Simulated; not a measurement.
# Ba2BiInO6, PBE: a self-consistent calculation at fixed positions

Program: an electronic-structure code (development build), plane waves with its own PAW datasets. The cell is a known structure type with other elements put in, then strained and with its atoms displaced. It was generated, and needn't be a real material.

## Input

Lengths are in Å, energies in eV and positions fractional. Keys for the starting density, mixing and convergence are left out.

```yaml
crystal:
  lattice:
    - [-4.16146, 4.155908, -0.02827]
    - [4.200123, 0.010393, 4.181876]
    - [4.243667, 4.238115, -0.033151]
  atoms:
    - { symbol: Ba, position: [0.212455, 0.451517, 0.276199] }
    - { symbol: Ba, position: [0.738414, 0.451118, 0.780573] }
    - { symbol: Bi, position: [0.967613, 0.993167, 0.011745] }
    - { symbol: In, position: [0.491068, 0.975112, 0.513395] }
    - { symbol: O, position: [0.707965, 0.960664, 0.323084] }
    - { symbol: O, position: [0.223003, 0.949553, 0.321277] }
    - { symbol: O, position: [0.275399, 0.011337, 0.720881] }
    - { symbol: O, position: [0.743765, 0.016264, 0.712087] }
    - { symbol: O, position: [0.230478, 0.525645, 0.723654] }
    - { symbol: O, position: [0.746993, 0.478992, 0.282927] }
kpoints:
  mp_grid: { grid: [4, 4, 4], shift: [0.5, 0.5, 0.5] }
magnetization:
  spin_polarized: false
scf:
  occupations: { method: fermi_dirac }
  lower_state_search: "off"
hamiltonian:
  pseudopotentials: { kind: paw }
  xc: pbe
basis:
  ecutwfc: 420
```

## Result

- Free energy: -33297.1849 eV per cell, -3329.7185 eV per atom (its zero depends on the PAW datasets)
- Energy extrapolated to zero smearing: -33297.1470 eV per cell
- Valence electrons: 84
- k-points at the start of the run: 32
- Spin: not polarised

Electrons near each atom are the smooth valence density's integral over a sphere (radii in Å: Ba 1.40, Bi 1.40, In 1.40, O 0.95). The spheres may overlap, only waves up to 11 Å⁻¹ are summed, and the values aren't ionic charges.

| Atom | Electrons |
|---|---|
| Ba 1 | 7.39 |
| Ba 2 | 7.39 |
| Bi 3 | 12.78 |
| In 4 | 13.21 |
| O 5 | 5.78 |
| O 6 | 5.65 |
| O 7 | 5.65 |
| O 8 | 5.72 |
| O 9 | 5.71 |
| O 10 | 5.64 |

Long-wave Fourier components of the smooth valence density, as its integral over the cell times exp(-iG·r), in electrons:

| h k l | d, Å | Re | Im |
|---|---|---|---|
| 0 0 1 | 4.901 | -7.94 | 0.90 |
| 0 1 1 | 4.849 | -1.84 | -1.00 |
| 1 -1 0 | 4.833 | -4.36 | 2.70 |
| 1 0 0 | 4.790 | 0.86 | 1.77 |
| 1 -1 -1 | 4.202 | 19.4 | 3.11 |
| 1 0 1 | 4.196 | 19.1 | 0.94 |
| 0 1 0 | 4.184 | 19.2 | 0.74 |
| 0 1 2 | 2.999 | 14.9 | 0.60 |
| 1 -1 1 | 2.985 | 13.7 | -4.09 |
| 1 0 -1 | 2.966 | 12.7 | 4.74 |
| 1 -2 -1 | 2.963 | 12.6 | -2.89 |
| 1 1 1 | 2.941 | 12.3 | 2.81 |
| 2 -1 0 | 2.941 | 12.0 | 2.72 |
| 1 0 2 | 2.554 | -2.31 | 1.32 |

This state isn't known to be the ground state.
